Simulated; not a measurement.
# Sr4N2Br2, r2SCAN: a self-consistent calculation at fixed positions

Program: an electronic-structure code (development build), plane waves with its own PAW datasets. The cell is a known structure type with other elements put in, at an estimated volume, with no exact symmetry. It was generated, and needn't be a real material.

## Input

Lengths are in Å, energies in eV and positions fractional. Keys for the starting density, mixing and convergence are left out.

```yaml
crystal:
  lattice:
    - [5.93235932, 3.377116, -0.05405772]
    - [-1.98317435, 3.38702582, 0.02824115]
    - [-0.07331241, -2.23997481, 7.18291985]
  atoms:
    - { symbol: Sr, position: [0.127275, 0.345875, 0.68289] }
    - { symbol: Sr, position: [0.609953, 0.861135, 0.697496] }
    - { symbol: Sr, position: [0.401078, 0.171278, 0.30145] }
    - { symbol: Sr, position: [0.906125, 0.657622, 0.286374] }
    - { symbol: "N", position: [0.240261, 0.759255, 0.510006] }
    - { symbol: "N", position: [0.750151, 0.276042, 0.518667] }
    - { symbol: Br, position: [0.996751, 0.034128, 0.997337] }
    - { symbol: Br, position: [0.498527, 0.527977, 0.0178] }
kpoints:
  mp_grid: { grid: [3, 5, 3], shift: [0.0, 0.5, 0.5] }
magnetization:
  spin_polarized: false
scf:
  occupations: { method: fermi_dirac, width: 0.0199 }
  lower_state_search: "off"
hamiltonian:
  pseudopotentials: { kind: paw }
  xc: r2scan
basis:
  ecutwfc: 500
```

## Result

- Free energy: -20587.2960 eV per cell, -2573.4120 eV per atom (its zero depends on the PAW datasets)
- Energy extrapolated to zero smearing: -20587.2960 eV per cell
- Valence electrons: 64
- k-points at the start of the run: 23
- Spin: not polarised

Electrons near each atom are the smooth valence density's integral over a sphere (radii in Å: Sr 1.40, N 1.02, Br 1.40). The spheres may overlap, only waves up to 11 Å⁻¹ are summed, and the values aren't ionic charges.

| Atom | Electrons |
|---|---|
| Sr 1 | 8.15 |
| Sr 2 | 8.11 |
| Sr 3 | 8.10 |
| Sr 4 | 8.09 |
| N 5 | 4.70 |
| N 6 | 4.64 |
| Br 7 | 6.21 |
| Br 8 | 6.22 |

Long-wave Fourier components of the smooth valence density, as the integral over the cell of the density times exp(-iG·r), in electrons:

| h k l | d, Å | Re | Im |
|---|---|---|---|
| 0 0 1 | 7.187 | -8.79 | -0.17 |
| 1 0 0 | 6.725 | -0.13 | -0.77 |
| 1 0 -1 | 5.394 | -0.04 | 1.40 |
| 1 0 1 | 4.537 | 0.00 | 0.83 |
| 0 1 0 | 3.800 | -0.47 | -0.70 |
| 0 1 -1 | 3.772 | 0.05 | -0.67 |
| 0 0 2 | 3.593 | -1.99 | -4.03 |
| 1 0 -2 | 3.423 | 0.40 | -0.30 |
| 1 -1 0 | 3.388 | 0.75 | 0.31 |
| 2 0 0 | 3.362 | 3.61 | -0.87 |
| 1 1 -1 | 3.341 | -0.54 | -1.09 |
| 2 0 -1 | 3.268 | -5.57 | 5.49 |
| 1 -1 1 | 3.241 | -5.58 | 0.74 |
| 1 1 0 | 3.233 | -5.17 | 0.63 |

This state isn't known to be the ground state.
